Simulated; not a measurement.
# Ca11S12, PBEsol: a self-consistent calculation at fixed positions

Program: an electronic-structure code (development build), plane waves with its own PAW datasets. The cell is a crystal's, with a point defect. It was generated, and needn't be a real material.

## Input

Lengths are in Å, energies in eV and positions fractional. Keys for the starting density, mixing and convergence are left out.

```yaml
crystal:
  lattice:
    - [0.0, 5.71578867, 5.71578867]
    - [5.71578867, 0.0, 5.71578867]
    - [8.57368301, 8.57368301, 0.0]
  atoms:
    - { symbol: Ca, position: [0.0, 0.0, 0.333333333] }
    - { symbol: Ca, position: [0.0, 0.0, 0.666666667] }
    - { symbol: Ca, position: [0.0, 0.5, 0.0] }
    - { symbol: Ca, position: [0.0, 0.5, 0.333333333] }
    - { symbol: Ca, position: [0.0, 0.5, 0.666666667] }
    - { symbol: Ca, position: [0.5, 0.0, 0.0] }
    - { symbol: Ca, position: [0.5, 0.0, 0.333333333] }
    - { symbol: Ca, position: [0.5, 0.0, 0.666666667] }
    - { symbol: Ca, position: [0.5, 0.5, 0.0] }
    - { symbol: Ca, position: [0.5, 0.5, 0.333333333] }
    - { symbol: Ca, position: [0.5, 0.5, 0.666666667] }
    - { symbol: S, position: [0.25, 0.25, 0.166666667] }
    - { symbol: S, position: [0.25, 0.25, 0.5] }
    - { symbol: S, position: [0.256744629, 0.256744629, 0.828836914], spin: 0.3333 }
    - { symbol: S, position: [0.256744629, 0.743255371, 0.171163086], spin: 0.3333 }
    - { symbol: S, position: [0.25, 0.75, 0.5] }
    - { symbol: S, position: [0.256744629, 0.743255371, 0.828836914], spin: 0.3333 }
    - { symbol: S, position: [0.743255371, 0.256744629, 0.171163086], spin: 0.3333 }
    - { symbol: S, position: [0.75, 0.25, 0.5] }
    - { symbol: S, position: [0.743255371, 0.256744629, 0.828836914], spin: 0.3333 }
    - { symbol: S, position: [0.743255371, 0.743255371, 0.171163086], spin: 0.3333 }
    - { symbol: S, position: [0.75, 0.75, 0.5] }
    - { symbol: S, position: [0.75, 0.75, 0.833333333] }
kpoints:
  mp_grid: { grid: [3, 3, 2], shift: [0.5, 0.5, 0.0] }
magnetization:
  spin_polarized: true
scf:
  occupations: { method: fermi_dirac, width: 0.0115 }
hamiltonian:
  pseudopotentials: { kind: paw }
  xc: pbesol
basis:
  ecutwfc: 420
```

## Result

- Free energy: -30395.0520 eV per cell, -1321.5240 eV per atom (its zero depends on the PAW datasets)
- Energy extrapolated to zero smearing: -30395.0492 eV per cell
- Valence electrons: 182
- k-points at the start of the run: 8
- Spin: collinear
- Total spin moment of the cell: about 0.6 μB

Electrons near each atom are the smooth valence density's integral over a sphere (radii in Å: Ca 1.40, S 1.32). The spheres may overlap, only waves up to 11 Å⁻¹ are summed, and the values aren't ionic charges. The spin moments are the program's own, from other spheres that don't overlap.

| Atom | Electrons | Spin moment, μB |
|---|---|---|
| Ca 1 | 8.45 | 0.00 |
| Ca 2 | 8.45 | 0.00 |
| Ca 3 | 8.44 | 0.00 |
| Ca 4 | 8.45 | 0.00 |
| Ca 5 | 8.45 | 0.00 |
| Ca 6 | 8.44 | 0.00 |
| Ca 7 | 8.45 | 0.00 |
| Ca 8 | 8.45 | 0.00 |
| Ca 9 | 8.44 | 0.00 |
| Ca 10 | 8.51 | 0.01 |
| Ca 11 | 8.51 | 0.01 |
| S 12 | 5.35 | 0.00 |
| S 13 | 5.34 | 0.01 |
| S 14 | 5.27 | 0.09 |
| S 15 | 5.27 | 0.07 |
| S 16 | 5.34 | 0.01 |
| S 17 | 5.27 | 0.07 |
| S 18 | 5.27 | 0.07 |
| S 19 | 5.34 | 0.01 |
| S 20 | 5.27 | 0.07 |
| S 21 | 5.27 | 0.09 |
| S 22 | 5.34 | 0.01 |
| S 23 | 5.35 | 0.00 |

Long-wave Fourier components of the smooth valence density, as its integral over the cell times exp(-iG·r), in electrons:

| h k l | d, Å | Re | Im |
|---|---|---|---|
| 0 0 1 | 9.900 | -10.0 | 0.00 |
| 1 1 1 | 7.000 | -9.61 | 0.00 |
| 0 1 1 | 6.600 | -8.88 | 0.00 |
| 1 0 1 | 6.600 | -8.88 | 0.00 |
| 1 0 0 | 6.600 | -9.80 | 0.00 |
| 0 1 0 | 6.600 | -9.80 | 0.00 |
| 1 1 2 | 5.716 | -9.28 | 0.00 |
| 1 1 0 | 5.716 | -7.91 | 0.00 |
| 0 0 2 | 4.950 | -9.00 | 0.00 |
| 0 1 2 | 4.802 | -7.02 | 0.00 |
| 1 0 2 | 4.802 | -7.02 | 0.00 |
| 1 0 -1 | 4.802 | -8.12 | 0.00 |
| 0 1 -1 | 4.802 | -8.12 | 0.00 |
| 1 1 3 | 4.042 | -6.67 | 0.00 |

This state isn't known to be the ground state.
